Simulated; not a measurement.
# Br2O2Sc2, PBEsol with spin-orbit coupling: a self-consistent calculation at fixed positions

Program: an electronic-structure code (development build), plane waves with its own PAW datasets. The cell matches entry 2206575 of the Crystallography Open Database, at 0.972 times its volume per atom. It carries a charge of +2 e.

## Input

Lengths are in Å, energies in eV and positions fractional. Keys for the starting density, mixing and convergence are left out.

```yaml
crystal:
  lattice:
    - [3.516557, 0.0, 0.0]
    - [0.0, 3.916497, 0.0]
    - [0.0, 0.0, 8.616828]
  atoms:
    - { symbol: Br, position: [0.25, 0.25, 0.16758] }
    - { symbol: Br, position: [0.75, 0.75, 0.83242] }
    - { symbol: O, position: [0.75, 0.75, 0.4679] }
    - { symbol: O, position: [0.25, 0.25, 0.5321] }
    - { symbol: Sc, position: [0.75, 0.25, 0.39341] }
    - { symbol: Sc, position: [0.25, 0.75, 0.60659] }
kpoints:
  mp_grid: { grid: [5, 5, 2], shift: [0.0, 0.5, 0.5] }
magnetization:
  noncollinear: true
  spin_orbit: true
scf:
  occupations: { method: cold, width: 0.1967 }
hamiltonian:
  pseudopotentials: { kind: paw_fr }
  xc: pbesol
total_charge: 2
basis:
  ecutwfc: 420
```

## Result

- Free energy: -10838.3957 eV per cell, -1806.3993 eV per atom (its zero depends on the PAW datasets)
- Energy extrapolated to zero smearing: -10838.4049 eV per cell
- Valence electrons: 46
- k-points at the start of the run: 9
- Spin: spinor wavefunctions, with every site's spin moment under 0.01 μB

Electrons near each atom are the smooth valence density's integral over a sphere (radii in Å: Br 1.40, O 0.95, Sc 1.40). The spheres may overlap, only waves up to 11 Å⁻¹ are summed, and the values aren't ionic charges.

| Atom | Electrons |
|---|---|
| Br 1 | 5.69 |
| Br 2 | 5.69 |
| O 3 | 5.65 |
| O 4 | 5.65 |
| Sc 5 | 9.82 |
| Sc 6 | 9.82 |

Long-wave Fourier components of the smooth valence density, as the integral over the cell of the density times exp(-iG·r), in electrons:

| h k l | d, Å | Re | Im |
|---|---|---|---|
| 0 0 1 | 8.617 | -20.9 | 0.00 |
| 0 0 2 | 4.308 | 8.92 | 0.00 |
| 0 1 1 | 3.566 | -13.1 | 0.00 |
| 0 1 -1 | 3.566 | 13.1 | 0.00 |
| 1 0 1 | 3.256 | 4.64 | 0.00 |
| 1 0 -1 | 3.256 | -4.64 | 0.00 |
| 0 1 2 | 2.898 | 4.14 | 0.00 |
| 0 1 -2 | 2.898 | -4.14 | 0.00 |
| 0 0 3 | 2.872 | -7.00 | 0.00 |
| 1 0 2 | 2.724 | -18.2 | 0.00 |
| 1 0 -2 | 2.724 | 18.2 | 0.00 |
| 1 1 0 | 2.617 | -1.16 | 0.00 |
| 1 -1 0 | 2.617 | 1.16 | 0.00 |
| 1 1 1 | 2.504 | -2.43 | 0.00 |

A later search on this cell and these settings reached a state 7.0 meV per atom lower, so the state above isn't the ground state.
